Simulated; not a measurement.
# Na2H6GeO6, a composed functional: a self-consistent calculation at fixed positions

Program: an electronic-structure code (development build), plane waves with its own PAW datasets. The cell is a known structure type with other elements put in, at an estimated volume. It was generated, and needn't be a real material.

## Input

Lengths are in Å, energies in eV and positions fractional. Keys for the starting density, mixing and convergence are left out.

```yaml
crystal:
  lattice:
    - [2.903415, 1.676292, 4.615732]
    - [-2.903415, 1.676292, 4.615732]
    - [0.0, -3.352573, 4.615732]
  atoms:
    - { symbol: Na, position: [0.3322, 0.3322, 0.3322] }
    - { symbol: Na, position: [0.6678, 0.6678, 0.6678] }
    - { symbol: H, position: [0.410708, 0.174656, 0.858802] }
    - { symbol: H, position: [0.858802, 0.410708, 0.174656] }
    - { symbol: H, position: [0.174656, 0.858802, 0.410708] }
    - { symbol: H, position: [0.589292, 0.825344, 0.141198] }
    - { symbol: H, position: [0.141198, 0.589292, 0.825344] }
    - { symbol: H, position: [0.825344, 0.141198, 0.589292] }
    - { symbol: Ge, position: [0.0, 0.0, 0.0] }
    - { symbol: O, position: [0.3692, 0.0837, 0.7886] }
    - { symbol: O, position: [0.7886, 0.3692, 0.0837] }
    - { symbol: O, position: [0.0837, 0.7886, 0.3692] }
    - { symbol: O, position: [0.6308, 0.9163, 0.2114] }
    - { symbol: O, position: [0.2114, 0.6308, 0.9163] }
    - { symbol: O, position: [0.9163, 0.2114, 0.6308] }
kpoints:
  mp_grid: { grid: [4, 4, 4], shift: [0.5, 0.5, 0.5] }
magnetization:
  spin_polarized: false
scf:
  occupations: { method: fermi_dirac }
  lower_state_search: "off"
hamiltonian:
  pseudopotentials: { kind: paw }
  xc: { exchange: { slater: 0.54, b88: 0.46 }, correlation: lda }
basis:
  ecutwfc: 420
```

## Result

- Free energy: -10727.4647 eV per cell, -715.1643 eV per atom (its zero depends on the PAW datasets)
- Energy extrapolated to zero smearing: -10727.4647 eV per cell
- Valence electrons: 74
- k-points at the start of the run: 12
- Spin: not polarised

Electrons near each atom are the smooth valence density's integral over a sphere (radii in Å: Na 1.40, H 0.66, Ge 1.40, O 0.95). The spheres may overlap, only waves up to 11 Å⁻¹ are summed, and the values aren't ionic charges.

| Atom | Electrons |
|---|---|
| Na 1 | 8.47 |
| Na 2 | 8.47 |
| H 3 | 1.11 |
| H 4 | 1.11 |
| H 5 | 1.11 |
| H 6 | 1.11 |
| H 7 | 1.11 |
| H 8 | 1.11 |
| Ge 9 | 13.34 |
| O 10 | 5.86 |
| O 11 | 5.86 |
| O 12 | 5.86 |
| O 13 | 5.86 |
| O 14 | 5.86 |
| O 15 | 5.86 |

Long-wave Fourier components of the smooth valence density, as its integral over the cell times exp(-iG·r), in electrons:

| h k l | d, Å | Re | Im |
|---|---|---|---|
| 0 1 0 | 4.727 | 8.76 | 0.00 |
| 0 0 1 | 4.727 | 8.76 | 0.00 |
| 1 0 0 | 4.727 | 8.76 | 0.00 |
| 1 1 1 | 4.616 | 24.6 | 0.00 |
| 1 1 0 | 4.069 | 6.19 | 0.00 |
| 0 1 1 | 4.069 | 6.19 | 0.00 |
| 1 0 1 | 4.069 | 6.19 | 0.00 |
| 0 1 -1 | 2.903 | 9.05 | 0.00 |
| 1 0 -1 | 2.903 | 9.05 | 0.00 |
| 1 -1 0 | 2.903 | 9.05 | 0.00 |
| 1 2 1 | 2.852 | 0.34 | 0.00 |
| 2 1 1 | 2.852 | 0.34 | 0.00 |
| 1 1 2 | 2.852 | 0.34 | 0.00 |
| 1 1 -1 | 2.474 | -2.48 | 0.00 |

This state isn't known to be the ground state.
